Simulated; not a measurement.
# HgAs2O6, r2SCANh: a self-consistent calculation at fixed positions

Program: an electronic-structure code (development build), plane waves with its own PAW datasets. The cell is strained, with displaced atoms. It was generated, and needn't be a real material.

## Input

Lengths are in Å, energies in eV and positions fractional. Keys for the starting density, mixing and convergence are left out.

```yaml
crystal:
  lattice:
    - [4.80216, 0.017893, 0.021101]
    - [-2.385584, 4.017078, 0.002725]
    - [0.021689, 0.015756, 4.783053]
  atoms:
    - { symbol: Hg, position: [0.997228, 0.01008, 0.018223] }
    - { symbol: As, position: [0.33715, 0.64907, 0.528406] }
    - { symbol: As, position: [0.666403, 0.297947, 0.499298] }
    - { symbol: O, position: [0.361555, 0.97442, 0.281202] }
    - { symbol: O, position: [0.986548, 0.382525, 0.310486] }
    - { symbol: O, position: [0.631476, 0.626392, 0.295109] }
    - { symbol: O, position: [0.008056, 0.622928, 0.689247] }
    - { symbol: O, position: [0.636357, 0.027201, 0.674315] }
    - { symbol: O, position: [0.380004, 0.359503, 0.67538] }
kpoints:
  mp_grid: { grid: [3, 3, 2], shift: [0, 0, 0] }
magnetization:
  spin_polarized: false
scf:
  occupations: { method: fermi_dirac }
hamiltonian:
  pseudopotentials: { kind: paw }
  xc: r2scanh
basis:
  ecutwfc: 500
```

## Result

The hybrid ran on the mesh above. Its free energy and density were then corrected to a 4×5×4 mesh, by adding the change that an r2SCAN run showed between the two meshes.

- Free energy: -26955.7285 eV per cell, -2995.0809 eV per atom (its zero depends on the PAW datasets)
- Valence electrons: 86
- k-points at the start of the run: 10
- Spin: not polarised

Electrons near each atom are the smooth valence density's integral over a sphere (radii in Å: Hg 1.40, As 1.40, O 0.95). The spheres may overlap, only waves up to 11 Å⁻¹ are summed, and the values aren't ionic charges.

| Atom | Electrons |
|---|---|
| Hg 1 | 18.49 |
| As 2 | 17.37 |
| As 3 | 18.59 |
| O 4 | 5.88 |
| O 5 | 6.05 |
| O 6 | 5.86 |
| O 7 | 5.98 |
| O 8 | 6.36 |
| O 9 | 6.08 |

Long-wave Fourier components of the smooth valence density, as the integral over the cell of the density times exp(-iG·r), in electrons:

| h k l | d, Å | Re | Im |
|---|---|---|---|
| 0 0 1 | 4.783 | -19.5 | -0.78 |
| 1 0 0 | 4.138 | -0.14 | 0.80 |
| 1 -1 0 | 4.111 | -2.63 | 2.15 |
| 0 1 0 | 4.026 | 0.72 | -2.86 |
| 1 0 1 | 3.147 | 25.6 | -2.60 |
| 1 -1 1 | 3.124 | 23.6 | -3.05 |
| 1 0 -1 | 3.112 | 22.1 | 1.55 |
| 1 -1 -1 | 3.111 | 26.1 | 0.94 |
| 0 1 1 | 3.090 | 23.4 | -0.65 |
| 0 1 -1 | 3.070 | 22.7 | 3.93 |
| 2 -1 0 | 2.401 | 14.8 | -1.90 |
| 0 0 2 | 2.391 | 9.64 | -7.77 |
| 1 1 0 | 2.350 | 16.8 | 2.19 |
| 1 -2 0 | 2.335 | 14.9 | -3.54 |

This state isn't known to be the ground state.
